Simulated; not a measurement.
# Sc2Si2La2, PBE: a self-consistent calculation at fixed positions

Program: an electronic-structure code (development build), plane waves with its own PAW datasets. The cell is a known structure type with other elements put in, then strained and with its atoms displaced. It was generated, and needn't be a real material.

## Input

Lengths are in Å, energies in eV and positions fractional. Keys for the starting density, mixing and convergence are left out.

```yaml
crystal:
  lattice:
    - [0.080773, 4.302622, 0.032911]
    - [4.234555, 0.080773, 0.050327]
    - [2.065645, 2.131522, -7.786126]
  atoms:
    - { symbol: Sc, position: [0.521863, 0.989206, 0.027335] }
    - { symbol: Sc, position: [0.956844, 0.514444, 0.010096] }
    - { symbol: Si, position: [0.093817, 0.150218, 0.776187] }
    - { symbol: Si, position: [0.813657, 0.846131, 0.267785] }
    - { symbol: La, position: [0.305595, 0.321314, 0.348488] }
    - { symbol: La, position: [0.688005, 0.59277, 0.650392] }
kpoints:
  mp_grid: { grid: [4, 5, 3], shift: [0.0, 0.0, 0.0] }
magnetization:
  spin_polarized: false
scf:
  occupations: { method: methfessel_paxton, width: 0.1034 }
  lower_state_search: "off"
hamiltonian:
  pseudopotentials: { kind: paw }
  xc: pbe
basis:
  ecutwfc: 420
```

## Result

- Free energy: -18045.8236 eV per cell, -3007.6373 eV per atom (its zero depends on the PAW datasets)
- Energy extrapolated to zero smearing: -18045.8242 eV per cell
- Valence electrons: 52
- k-points at the start of the run: 31
- Spin: not polarised

Electrons near each atom are the smooth valence density's integral over a sphere (radii in Å: Sc 1.40, Si 1.40, La 1.40). The spheres may overlap, only waves up to 11 Å⁻¹ are summed, and the values aren't ionic charges.

| Atom | Electrons |
|---|---|
| Sc 1 | 9.70 |
| Sc 2 | 9.66 |
| Si 3 | 3.42 |
| Si 4 | 3.45 |
| La 5 | 8.32 |
| La 6 | 8.31 |

Long-wave Fourier components of the smooth valence density, as its integral over the cell times exp(-iG·r), in electrons:

| h k l | d, Å | Re | Im |
|---|---|---|---|
| 0 0 1 | 7.825 | 9.13 | -2.41 |
| 1 0 0 | 4.162 | -2.12 | 4.01 |
| 1 0 1 | 4.131 | -3.23 | 4.50 |
| 0 1 0 | 4.109 | -5.39 | -0.92 |
| 0 1 1 | 4.061 | 0.86 | -0.83 |
| 0 0 2 | 3.913 | 7.17 | -2.47 |
| 1 0 -1 | 3.342 | 6.66 | 1.18 |
| 0 1 -1 | 3.324 | 6.39 | 3.95 |
| 1 0 2 | 3.295 | 8.24 | 4.38 |
| 0 1 2 | 3.250 | 6.57 | 2.33 |
| 1 1 1 | 3.074 | -2.43 | 3.57 |
| 1 -1 0 | 2.961 | -2.76 | -2.06 |
| 1 1 0 | 2.888 | -15.9 | -1.79 |
| 1 1 2 | 2.835 | -15.6 | 0.71 |

This state isn't known to be the ground state.
